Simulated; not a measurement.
# Zn6As4, PBE: a self-consistent calculation at fixed positions

Program: an electronic-structure code (development build), plane waves with its own PAW datasets. The cell is strained, with displaced atoms. It was generated, and needn't be a real material.

## Input

Lengths are in Å, energies in eV and positions fractional. Keys for the starting density, mixing and convergence are left out.

```yaml
crystal:
  lattice:
    - [5.964578, 0.00039, 0.035842]
    - [0.00039, 5.915801, 0.013546]
    - [0.035842, 0.013546, 5.872449]
  atoms:
    - { symbol: Zn, position: [0.985765, 0.499403, 0.516416] }
    - { symbol: Zn, position: [0.023175, 0.556321, 0.990634] }
    - { symbol: Zn, position: [0.488006, 0.998126, 0.495006] }
    - { symbol: Zn, position: [0.997386, 0.041578, 0.51071] }
    - { symbol: Zn, position: [0.507596, 0.987595, 0.951991] }
    - { symbol: Zn, position: [0.506899, 0.529779, 0.013784] }
    - { symbol: As, position: [0.265391, 0.200907, 0.263321] }
    - { symbol: As, position: [0.270304, 0.732772, 0.743508] }
    - { symbol: As, position: [0.771964, 0.709025, 0.214692] }
    - { symbol: As, position: [0.761712, 0.271098, 0.772457] }
kpoints:
  mp_grid: { grid: [3, 3, 3], shift: [0.5, 0.5, 0.0] }
magnetization:
  spin_polarized: false
scf:
  occupations: { method: fermi_dirac }
  lower_state_search: "off"
hamiltonian:
  pseudopotentials: { kind: paw }
  xc: pbe
basis:
  ecutwfc: 420
```

## Result

- Free energy: -39337.1804 eV per cell, -3933.7180 eV per atom (its zero depends on the PAW datasets)
- Energy extrapolated to zero smearing: -39337.1635 eV per cell
- Valence electrons: 132
- k-points at the start of the run: 14
- Spin: not polarised

Electrons near each atom are the smooth valence density's integral over a sphere (radii in Å: Zn 1.40, As 1.40). The spheres may overlap, only waves up to 11 Å⁻¹ are summed, and the values aren't ionic charges.

| Atom | Electrons |
|---|---|
| Zn 1 | 11.29 |
| Zn 2 | 11.54 |
| Zn 3 | 11.35 |
| Zn 4 | 11.25 |
| Zn 5 | 11.29 |
| Zn 6 | 11.42 |
| As 7 | 14.19 |
| As 8 | 14.32 |
| As 9 | 14.34 |
| As 10 | 14.21 |

Long-wave Fourier components of the smooth valence density, as its integral over the cell times exp(-iG·r), in electrons:

| h k l | d, Å | Re | Im |
|---|---|---|---|
| 1 0 0 | 5.964 | -0.28 | -0.24 |
| 0 1 0 | 5.916 | -2.10 | 4.04 |
| 0 0 1 | 5.872 | 2.70 | 4.54 |
| 1 0 1 | 4.210 | -18.6 | 4.36 |
| 1 1 0 | 4.200 | -18.5 | -8.71 |
| 1 -1 0 | 4.200 | -21.0 | -5.53 |
| 0 1 1 | 4.177 | -20.1 | 8.72 |
| 1 0 -1 | 4.159 | -17.8 | 5.60 |
| 0 1 -1 | 4.158 | -19.4 | 10.8 |
| 1 1 1 | 3.436 | -0.30 | 44.2 |
| 1 -1 1 | 3.425 | -9.49 | -46.6 |
| 1 -1 -1 | 3.408 | 11.6 | 43.7 |
| 1 1 -1 | 3.397 | 2.28 | -33.3 |
| 2 0 0 | 2.982 | 10.5 | 7.83 |

This state isn't known to be the ground state.
